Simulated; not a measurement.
# Sr4As4Zn2, PBE: a self-consistent calculation at fixed positions

Program: an electronic-structure code (development build), plane waves with its own PAW datasets. The cell is a known structure type with other elements put in, then strained and with its atoms displaced. It was generated, and needn't be a real material.

## Input

Lengths are in Å, energies in eV and positions fractional. Keys for the starting density, mixing and convergence are left out.

```yaml
crystal:
  lattice:
    - [-0.036662, -0.149174, 6.325418]
    - [6.234026, -3.170371, 3.203588]
    - [6.368814, 3.361529, -3.278689]
  atoms:
    - { symbol: Sr, position: [0.331827, 0.040841, 0.665606] }
    - { symbol: Sr, position: [0.654592, 0.982168, 0.318664] }
    - { symbol: Sr, position: [0.179325, 0.680996, 0.066686] }
    - { symbol: Sr, position: [0.834809, 0.321217, 0.950377] }
    - { symbol: As, position: [0.302918, 0.791278, 0.42403] }
    - { symbol: As, position: [0.682857, 0.200033, 0.574258] }
    - { symbol: As, position: [0.229035, 0.373758, 0.825292] }
    - { symbol: As, position: [0.805961, 0.582523, 0.220752] }
    - { symbol: Zn, position: [0.2285, 0.549618, 0.456835] }
    - { symbol: Zn, position: [0.794183, 0.50715, 0.515204] }
kpoints:
  mp_grid: { grid: [4, 3, 3], shift: [0.5, 0.0, 0.0] }
magnetization:
  spin_polarized: false
scf:
  occupations: { method: fermi_dirac }
  lower_state_search: "off"
hamiltonian:
  pseudopotentials: { kind: paw }
  xc: pbe
basis:
  ecutwfc: 420
```

## Result

- Free energy: -40246.5750 eV per cell, -4024.6575 eV per atom (its zero depends on the PAW datasets)
- Energy extrapolated to zero smearing: -40246.5734 eV per cell
- Valence electrons: 124
- k-points at the start of the run: 18
- Spin: not polarised

Electrons near each atom are the smooth valence density's integral over a sphere (radii in Å: Sr 1.40, As 1.40, Zn 1.40). The spheres may overlap, only waves up to 11 Å⁻¹ are summed, and the values aren't ionic charges.

| Atom | Electrons |
|---|---|
| Sr 1 | 8.06 |
| Sr 2 | 8.11 |
| Sr 3 | 8.09 |
| Sr 4 | 8.06 |
| As 5 | 14.50 |
| As 6 | 14.20 |
| As 7 | 14.27 |
| As 8 | 14.31 |
| Zn 9 | 11.92 |
| Zn 10 | 11.77 |

Long-wave Fourier components of the smooth valence density, as its integral over the cell times exp(-iG·r), in electrons:

| h k l | d, Å | Re | Im |
|---|---|---|---|
| 0 1 1 | 6.299 | 29.6 | -1.66 |
| 0 0 1 | 5.758 | -29.0 | -4.32 |
| 1 0 -1 | 5.673 | 0.78 | 0.19 |
| 1 1 0 | 5.625 | -2.57 | 1.20 |
| 0 1 0 | 5.620 | -25.7 | -0.05 |
| 1 1 -1 | 4.599 | -5.26 | 1.86 |
| 1 0 0 | 4.384 | 0.03 | -1.93 |
| 1 0 -2 | 3.768 | -20.8 | -3.27 |
| 1 2 0 | 3.663 | 19.9 | 7.68 |
| 1 1 1 | 3.621 | -16.3 | -1.02 |
| 1 -1 -1 | 3.576 | 26.8 | -2.63 |
| 0 1 2 | 3.556 | -13.8 | -4.51 |
| 1 -1 -2 | 3.515 | -2.69 | -0.24 |
| 1 2 1 | 3.481 | -4.08 | 0.31 |

This state isn't known to be the ground state.
